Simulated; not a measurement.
# AgRu2B2, PBEsol with spin-orbit coupling: a self-consistent calculation at fixed positions

Program: an electronic-structure code (development build), plane waves with its own PAW datasets. The cell is a known structure type with other elements put in, at an estimated volume. It was generated, and needn't be a real material.

## Input

Lengths are in Å, energies in eV and positions fractional. Keys for the starting density, mixing and convergence are left out.

```yaml
crystal:
  lattice:
    - [0.0, 3.438825, 0.0]
    - [3.438825, 0.0, 0.0]
    - [1.719413, 1.719413, -4.857557]
  atoms:
    - { symbol: Ag, position: [0.0, 0.0, 0.0] }
    - { symbol: Ru, position: [0.75, 0.25, 0.5] }
    - { symbol: Ru, position: [0.25, 0.75, 0.5] }
    - { symbol: B, position: [0.375, 0.375, 0.25] }
    - { symbol: B, position: [0.625, 0.625, 0.75] }
kpoints:
  mp_grid: { grid: [6, 6, 4], shift: [0.5, 0.5, 0.0] }
magnetization:
  noncollinear: true
  spin_orbit: true
scf:
  occupations: { method: fermi_dirac, width: 0.0552 }
hamiltonian:
  pseudopotentials: { kind: paw_fr }
  xc: pbesol
basis:
  ecutwfc: 420
```

## Result

- Free energy: -19463.2288 eV per cell, -3892.6458 eV per atom (its zero depends on the PAW datasets)
- Energy extrapolated to zero smearing: -19463.2120 eV per cell
- Valence electrons: 57
- k-points at the start of the run: 45
- Spin: spinor wavefunctions, with every site's spin moment under 0.01 μB

Electrons near each atom are the smooth valence density's integral over a sphere (radii in Å: Ag 1.40, Ru 1.40, B 1.15). The spheres may overlap, only waves up to 11 Å⁻¹ are summed, and the values aren't ionic charges.

| Atom | Electrons |
|---|---|
| Ag 1 | 18.10 |
| Ru 2 | 16.12 |
| Ru 3 | 16.12 |
| B 4 | 3.12 |
| B 5 | 3.12 |

Long-wave Fourier components of the smooth valence density, as its integral over the cell times exp(-iG·r), in electrons:

| h k l | d, Å | Re | Im |
|---|---|---|---|
| 0 0 1 | 4.858 | -10.0 | 0.00 |
| 0 1 0 | 3.242 | 11.2 | 0.00 |
| 0 1 1 | 3.242 | 11.2 | 0.00 |
| 1 0 0 | 3.242 | 11.2 | 0.00 |
| 1 0 1 | 3.242 | 11.2 | 0.00 |
| 1 1 1 | 2.432 | -3.12 | 0.00 |
| 1 -1 0 | 2.432 | -3.12 | 0.00 |
| 0 0 2 | 2.429 | 24.0 | 0.00 |
| 0 1 -1 | 2.358 | 11.5 | 0.00 |
| 1 0 -1 | 2.358 | 11.5 | 0.00 |
| 0 1 2 | 2.358 | 11.5 | 0.00 |
| 1 0 2 | 2.358 | 11.5 | 0.00 |
| 1 1 0 | 2.174 | 22.3 | 0.00 |
| 1 1 2 | 2.174 | 22.3 | 0.00 |

This state isn't known to be the ground state.
